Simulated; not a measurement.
# Eu4As4Ag4, PBE +U: a self-consistent calculation at fixed positions

Program: an electronic-structure code (development build), plane waves with its own PAW datasets. The cell matches entry 7209306 of the Crystallography Open Database, at 1.021 times its volume per atom.

## Input

Lengths are in Å, energies in eV and positions fractional. Keys for the starting density, mixing and convergence are left out.

```yaml
crystal:
  lattice:
    - [4.54704838, 0.0, 8.1627372]
    - [-2.27352419, 3.93785868, 0.0]
    - [4.54704838, 0.0, -8.1627372]
  atoms:
    - { symbol: Eu, position: [0.0, 0.0, 0.0] }
    - { symbol: Eu, position: [0.5, 0.0, 0.5] }
    - { symbol: Eu, position: [0.25, 0.0, 0.75] }
    - { symbol: Eu, position: [0.75, 0.0, 0.25] }
    - { symbol: As, position: [0.29165, 0.6667, 0.04165] }
    - { symbol: As, position: [0.79165, 0.6667, 0.54165] }
    - { symbol: As, position: [0.2083, 0.3333, 0.4583] }
    - { symbol: As, position: [0.7083, 0.3333, 0.9583] }
    - { symbol: Ag, position: [0.04165, 0.6667, 0.29165] }
    - { symbol: Ag, position: [0.54165, 0.6667, 0.79165] }
    - { symbol: Ag, position: [0.4583, 0.3333, 0.2083] }
    - { symbol: Ag, position: [0.9583, 0.3333, 0.7083] }
kpoints:
  mp_grid: { grid: [3, 5, 3], shift: [0.0, 0.0, 0.0] }
magnetization:
  spin_polarized: true
scf:
  occupations: { method: methfessel_paxton, width: 0.2009 }
hamiltonian:
  pseudopotentials: { kind: paw }
  xc: pbe
  hubbard:
    projectors: all-electron-ortho-atomic
    sites: [{ species: Eu, l: f, u_eff: 4.86 }]
basis:
  ecutwfc: 420
```

## Result

- Free energy: -84861.2301 eV per cell, -7071.7692 eV per atom (its zero depends on the PAW datasets)
- Energy extrapolated to zero smearing: -84861.2301 eV per cell
- Valence electrons: 204
- k-points at the start of the run: 16
- Spin: collinear

Electrons near each atom are the smooth valence density's integral over a sphere (radii in Å: Eu 1.40, As 1.40, Ag 1.40). The spheres may overlap, only waves up to 11 Å⁻¹ are summed, and the values aren't ionic charges. The spin moments are the program's own, from other spheres that don't overlap.

| Atom | Electrons | Spin moment, μB |
|---|---|---|
| Eu 1 | 14.82 | 6.93 |
| Eu 2 | 14.82 | 6.93 |
| Eu 3 | 14.82 | 6.93 |
| Eu 4 | 14.82 | 6.93 |
| As 5 | 14.12 | -0.05 |
| As 6 | 14.12 | -0.05 |
| As 7 | 14.12 | -0.05 |
| As 8 | 14.12 | -0.05 |
| Ag 9 | 18.16 | -0.01 |
| Ag 10 | 18.16 | -0.01 |
| Ag 11 | 18.16 | -0.01 |
| Ag 12 | 18.16 | -0.01 |

Long-wave Fourier components of the smooth valence density, as its integral over the cell times exp(-iG·r), in electrons:

| h k l | d, Å | Re | Im |
|---|---|---|---|
| 2 0 -2 | 4.081 | -59.2 | 0.00 |
| 1 0 1 | 3.938 | -5.64 | -0.02 |
| 1 -1 1 | 3.938 | -5.65 | -0.02 |
| 0 1 0 | 3.938 | -5.61 | 0.00 |
| 0 0 2 | 3.547 | -9.92 | 0.00 |
| 0 1 -2 | 3.547 | 9.92 | 0.00 |
| 2 0 0 | 3.547 | 9.92 | 0.00 |
| 2 -1 0 | 3.547 | -9.92 | 0.00 |
| 1 1 -1 | 3.547 | -9.92 | 0.00 |
| 1 -1 -1 | 3.547 | 9.92 | 0.00 |
| 1 0 -3 | 2.834 | 80.7 | -0.01 |
| 1 1 -3 | 2.834 | 80.7 | -0.01 |
| 3 0 -1 | 2.834 | 80.7 | 0.01 |
| 3 -1 -1 | 2.834 | 80.7 | 0.01 |

This state isn't known to be the ground state.
